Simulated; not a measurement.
# LuO6RuGd2, PBE +U: a self-consistent calculation at fixed positions

Program: an electronic-structure code (development build), plane waves with its own PAW datasets. The cell is a known structure type with other elements put in, at an estimated volume. It was generated, and needn't be a real material.

## Input

Lengths are in Å, energies in eV and positions fractional. Keys for the starting density, mixing and convergence are left out.

```yaml
crystal:
  lattice:
    - [0.0, 3.9978, 3.9978]
    - [3.9978, 0.0, 3.9978]
    - [3.9978, 3.9978, 0.0]
  atoms:
    - { symbol: Lu, position: [0.0, 0.0, 0.0] }
    - { symbol: O, position: [0.7369, 0.2631, 0.2631] }
    - { symbol: O, position: [0.2631, 0.7369, 0.2631] }
    - { symbol: O, position: [0.2631, 0.7369, 0.7369] }
    - { symbol: O, position: [0.7369, 0.2631, 0.7369] }
    - { symbol: O, position: [0.2631, 0.2631, 0.7369] }
    - { symbol: O, position: [0.7369, 0.7369, 0.2631] }
    - { symbol: Ru, position: [0.5, 0.5, 0.5], spin: 2.0 }
    - { symbol: Gd, position: [0.25, 0.25, 0.25], spin: 7.0 }
    - { symbol: Gd, position: [0.75, 0.75, 0.75], spin: 7.0 }
kpoints:
  mp_grid: { grid: [4, 4, 4], shift: [0.0, 0.0, 0.0] }
magnetization:
  spin_polarized: true
scf:
  occupations: { method: fermi_dirac }
hamiltonian:
  pseudopotentials: { kind: paw }
  xc: pbe
  hubbard:
    projectors: all-electron-ortho-atomic
    sites:
      - { species: Gd, l: f, u_eff: 4.19 }
      - { species: Ru, l: d, u_eff: 0.85 }
    double_counting: amf
basis:
  ecutwfc: 420
```

## Result

- Free energy: -42692.9217 eV per cell, -4269.2922 eV per atom (its zero depends on the PAW datasets)
- Energy extrapolated to zero smearing: -42692.8322 eV per cell
- Valence electrons: 113
- k-points at the start of the run: 36 (the crystal's symmetry wasn't imposed)
- Spin: collinear
- Total spin moment of the cell: about 3.0 μB

Electrons near each atom are the smooth valence density's integral over a sphere (radii in Å: Lu 1.40, O 0.95, Ru 1.40, Gd 1.40). The spheres may overlap, only waves up to 11 Å⁻¹ are summed, and the values aren't ionic charges. The spin moments are the program's own, from other spheres that don't overlap.

| Atom | Electrons | Spin moment, μB |
|---|---|---|
| Lu 1 | 23.67 | 0.01 |
| O 2 | 5.76 | 0.07 |
| O 3 | 5.76 | 0.07 |
| O 4 | 5.76 | 0.07 |
| O 5 | 5.76 | 0.07 |
| O 6 | 5.76 | 0.07 |
| O 7 | 5.76 | 0.07 |
| Ru 8 | 16.59 | 1.03 |
| Gd 9 | 15.64 | 0.49 |
| Gd 10 | 15.64 | 0.49 |

Long-wave Fourier components of the smooth valence density, as its integral over the cell times exp(-iG·r), in electrons:

| h k l | d, Å | Re | Im |
|---|---|---|---|
| 0 0 1 | 4.616 | 5.71 | 0.00 |
| 0 1 0 | 4.616 | 5.71 | 0.00 |
| 1 0 0 | 4.616 | 5.71 | 0.00 |
| 1 1 1 | 4.616 | 5.71 | 0.00 |
| 0 1 1 | 3.998 | 16.4 | 0.00 |
| 1 0 1 | 3.998 | 16.4 | 0.00 |
| 1 1 0 | 3.998 | 16.4 | 0.00 |
| 0 1 -1 | 2.827 | 37.2 | 0.00 |
| 1 0 -1 | 2.827 | 37.2 | 0.00 |
| 1 1 2 | 2.827 | 37.2 | 0.00 |
| 1 2 1 | 2.827 | 37.2 | 0.00 |
| 1 -1 0 | 2.827 | 37.2 | 0.00 |
| 2 1 1 | 2.827 | 37.2 | 0.00 |
| 0 1 2 | 2.411 | 7.94 | 0.00 |

This state isn't known to be the ground state.
